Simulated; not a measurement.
# Au2F12Y, PBE: a self-consistent calculation at fixed positions

Program: an electronic-structure code (development build), plane waves with its own PAW datasets. The cell is a known structure type with other elements put in, then strained and with its atoms displaced. It was generated, and needn't be a real material.

## Input

Lengths are in Å, energies in eV and positions fractional. Keys for the starting density, mixing and convergence are left out.

```yaml
crystal:
  lattice:
    - [4.858888, 0.019498, 0.020762]
    - [0.019498, 5.08929, -0.027167]
    - [0.034864, -0.045619, 8.679888]
  atoms:
    - { symbol: Au, position: [0.99363, 0.474932, 0.24398] }
    - { symbol: Au, position: [0.499654, 0.981081, 0.741101] }
    - { symbol: F, position: [0.287013, 0.745839, 0.273738] }
    - { symbol: F, position: [0.759926, 0.724697, 0.704717] }
    - { symbol: F, position: [0.779942, 0.234919, 0.267431] }
    - { symbol: F, position: [0.222416, 0.232068, 0.754554] }
    - { symbol: F, position: [0.020971, 0.514811, 0.05935] }
    - { symbol: F, position: [0.520471, 0.018135, 0.933649] }
    - { symbol: F, position: [0.974686, 0.482708, 0.517408] }
    - { symbol: F, position: [0.473007, 0.026655, 0.569362] }
    - { symbol: "Y", position: [0.02557, 0.983456, 0.999576] }
    - { symbol: F, position: [0.277914, 0.27901, 0.300396] }
    - { symbol: F, position: [0.22408, 0.784341, 0.725935] }
    - { symbol: F, position: [0.713654, 0.741999, 0.255769] }
    - { symbol: F, position: [0.704556, 0.26427, 0.734159] }
kpoints:
  mp_grid: { grid: [4, 4, 2], shift: [0.5, 0.0, 0.5] }
magnetization:
  spin_polarized: false
scf:
  occupations: { method: fermi_dirac, width: 0.1294 }
  lower_state_search: "off"
hamiltonian:
  pseudopotentials: { kind: paw }
  xc: pbe
basis:
  ecutwfc: 420
```

## Result

- Free energy: -39817.2823 eV per cell, -2654.4855 eV per atom (its zero depends on the PAW datasets)
- Energy extrapolated to zero smearing: -39817.1527 eV per cell
- Valence electrons: 133
- k-points at the start of the run: 16
- Spin: not polarised

Electrons near each atom are the smooth valence density's integral over a sphere (radii in Å: Au 1.40, F 0.96, Y 1.40). The spheres may overlap, only waves up to 11 Å⁻¹ are summed, and the values aren't ionic charges.

| Atom | Electrons |
|---|---|
| Au 1 | 20.59 |
| Au 2 | 22.23 |
| F 3 | 6.65 |
| F 4 | 6.72 |
| F 5 | 7.02 |
| F 6 | 6.74 |
| F 7 | 7.11 |
| F 8 | 7.02 |
| F 9 | 6.54 |
| F 10 | 7.32 |
| Y 11 | 8.52 |
| F 12 | 6.79 |
| F 13 | 6.94 |
| F 14 | 6.69 |
| F 15 | 6.83 |

Long-wave Fourier components of the smooth valence density, as its integral over the cell times exp(-iG·r), in electrons:

| h k l | d, Å | Re | Im |
|---|---|---|---|
| 0 0 1 | 8.679 | 0.82 | 3.91 |
| 0 1 0 | 5.089 | 6.93 | -1.67 |
| 1 0 0 | 4.859 | 5.49 | -0.86 |
| 0 1 -1 | 4.410 | 8.76 | -35.5 |
| 0 1 1 | 4.370 | 4.77 | 38.0 |
| 0 0 2 | 4.340 | -49.6 | -7.05 |
| 1 0 1 | 4.255 | 8.86 | -32.4 |
| 1 0 -1 | 4.225 | 7.08 | 30.7 |
| 1 1 0 | 3.528 | -41.5 | -5.94 |
| 1 -1 0 | 3.500 | -41.4 | -1.52 |
| 0 1 -2 | 3.320 | -2.78 | -4.47 |
| 0 1 2 | 3.285 | 9.75 | 4.23 |
| 1 1 -1 | 3.270 | 7.43 | 6.82 |
| 1 1 1 | 3.267 | 5.70 | -0.23 |

This state isn't known to be the ground state.
